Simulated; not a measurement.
# CdTiO3, HSE06: a self-consistent calculation at fixed positions

Program: an electronic-structure code (development build), plane waves with its own PAW datasets. The cell matches entry 1010902 of the Crystallography Open Database, at 1.030 times its volume per atom.

## Input

Lengths are in Å, energies in eV and positions fractional. Keys for the starting density, mixing and convergence are left out.

```yaml
crystal:
  lattice:
    - [3.78722637, 0.0, 0.0]
    - [0.0, 3.78722637, 0.0]
    - [0.0, 0.0, 3.78722637]
  atoms:
    - { symbol: Cd, position: [0.0, 0.0, 0.0], spin: 0.0 }
    - { symbol: Ti, position: [0.5, 0.5, 0.5], spin: 1.0 }
    - { symbol: O, position: [0.0, 0.0, 0.5], spin: 0.0 }
    - { symbol: O, position: [0.5, 0.0, 0.0], spin: 0.0 }
    - { symbol: O, position: [0.0, 0.5, 0.0], spin: 0.0 }
kpoints:
  mp_grid: { grid: [5, 5, 5], shift: [0, 0, 0] }
magnetization:
  spin_polarized: true
scf:
  occupations: { method: methfessel_paxton, width: 0.106 }
hamiltonian:
  pseudopotentials: { kind: paw }
  xc: hse06
basis:
  ecutwfc: 420
```

## Result

- Free energy: -12451.1115 eV per cell, -2490.2223 eV per atom (its zero depends on the PAW datasets)
- Energy extrapolated to zero smearing: -12451.1113 eV per cell
- Valence electrons: 50
- k-points at the start of the run: 10
- Spin: collinear
- Total spin moment of the cell: about 1.4 μB

Electrons near each atom are the smooth valence density's integral over a sphere (radii in Å: Cd 1.40, Ti 1.40, O 0.95). The spheres may overlap, only waves up to 11 Å⁻¹ are summed, and the values aren't ionic charges. The spin moments are the program's own, from other spheres that don't overlap.

| Atom | Electrons | Spin moment, μB |
|---|---|---|
| Cd 1 | 20.69 | -0.03 |
| Ti 2 | 10.16 | 1.37 |
| O 3 | 5.80 | -0.07 |
| O 4 | 5.80 | -0.02 |
| O 5 | 5.80 | -0.02 |

Long-wave Fourier components of the smooth valence density, as the integral over the cell of the density times exp(-iG·r), in electrons:

| h k l | d, Å | Re | Im |
|---|---|---|---|
| 0 0 1 | 3.787 | 11.9 | 0.00 |
| 0 1 0 | 3.787 | 12.0 | 0.00 |
| 1 0 0 | 3.787 | 12.0 | 0.00 |
| 0 1 1 | 2.678 | 14.7 | 0.00 |
| 0 1 -1 | 2.678 | 14.7 | 0.00 |
| 1 0 1 | 2.678 | 14.7 | 0.00 |
| 1 0 -1 | 2.678 | 14.7 | 0.00 |
| 1 1 0 | 2.678 | 14.6 | 0.00 |
| 1 -1 0 | 2.678 | 14.6 | 0.00 |
| 1 1 1 | 2.187 | -5.34 | 0.00 |
| 1 1 -1 | 2.187 | -5.34 | 0.00 |
| 1 -1 1 | 2.187 | -5.34 | 0.00 |
| 1 -1 -1 | 2.187 | -5.34 | 0.00 |
| 0 0 2 | 1.894 | 21.7 | 0.00 |

This state isn't known to be the ground state. A hybrid can settle in a wrong state on a partly filled d or f shell, so these values are doubtful.
